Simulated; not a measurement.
# SeMg, a composed functional: a self-consistent calculation at fixed positions

Program: an electronic-structure code (development build), plane waves with its own PAW datasets. The cell is a known structure type with other elements put in, at an estimated volume. It was generated, and needn't be a real material.

## Input

Lengths are in Å, energies in eV and positions fractional. Keys for the starting density, mixing and convergence are left out.

```yaml
crystal:
  lattice:
    - [0.0, 2.701382, 2.701382]
    - [2.701382, 0.0, 2.701382]
    - [2.701382, 2.701382, 0.0]
  atoms:
    - { symbol: Se, position: [0.5, 0.5, 0.5] }
    - { symbol: Mg, position: [0.0, 0.0, 0.0] }
kpoints:
  mp_grid: { grid: [6, 6, 6], shift: [0.0, 0.0, 0.0] }
magnetization:
  spin_polarized: false
scf:
  occupations: { method: tetrahedron }
  lower_state_search: "off"
hamiltonian:
  pseudopotentials: { kind: paw }
  xc: { exchange: { pbe: 0.52, rpw86: 0.48 }, correlation: pbe }
basis:
  ecutwfc: 420
```

## Result

- Free energy: -7416.1114 eV per cell, -3708.0557 eV per atom (its zero depends on the PAW datasets)
- Valence electrons: 26
- k-points at the start of the run: 16
- Spin: not polarised

Electrons near each atom are the smooth valence density's integral over a sphere (radii in Å: Se 1.40, Mg 1.40). The spheres may overlap, only waves up to 11 Å⁻¹ are summed, and the values aren't ionic charges.

| Atom | Electrons |
|---|---|
| Se 1 | 15.26 |
| Mg 2 | 8.99 |

Long-wave Fourier components of the smooth valence density, as its integral over the cell times exp(-iG·r), in electrons:

| h k l | d, Å | Re | Im |
|---|---|---|---|
| 0 0 1 | 3.119 | -4.08 | 0.00 |
| 0 1 0 | 3.119 | -4.08 | 0.00 |
| 1 0 0 | 3.119 | -4.08 | 0.00 |
| 1 1 1 | 3.119 | -4.08 | 0.00 |
| 0 1 1 | 2.701 | 16.9 | 0.00 |
| 1 0 1 | 2.701 | 16.9 | 0.00 |
| 1 1 0 | 2.701 | 16.9 | 0.00 |
| 0 1 -1 | 1.910 | 13.0 | 0.00 |
| 1 0 -1 | 1.910 | 13.0 | 0.00 |
| 1 1 2 | 1.910 | 13.0 | 0.00 |
| 1 2 1 | 1.910 | 13.0 | 0.00 |
| 1 -1 0 | 1.910 | 13.0 | 0.00 |
| 2 1 1 | 1.910 | 13.0 | 0.00 |
| 0 1 2 | 1.629 | -1.20 | 0.00 |

This state isn't known to be the ground state.
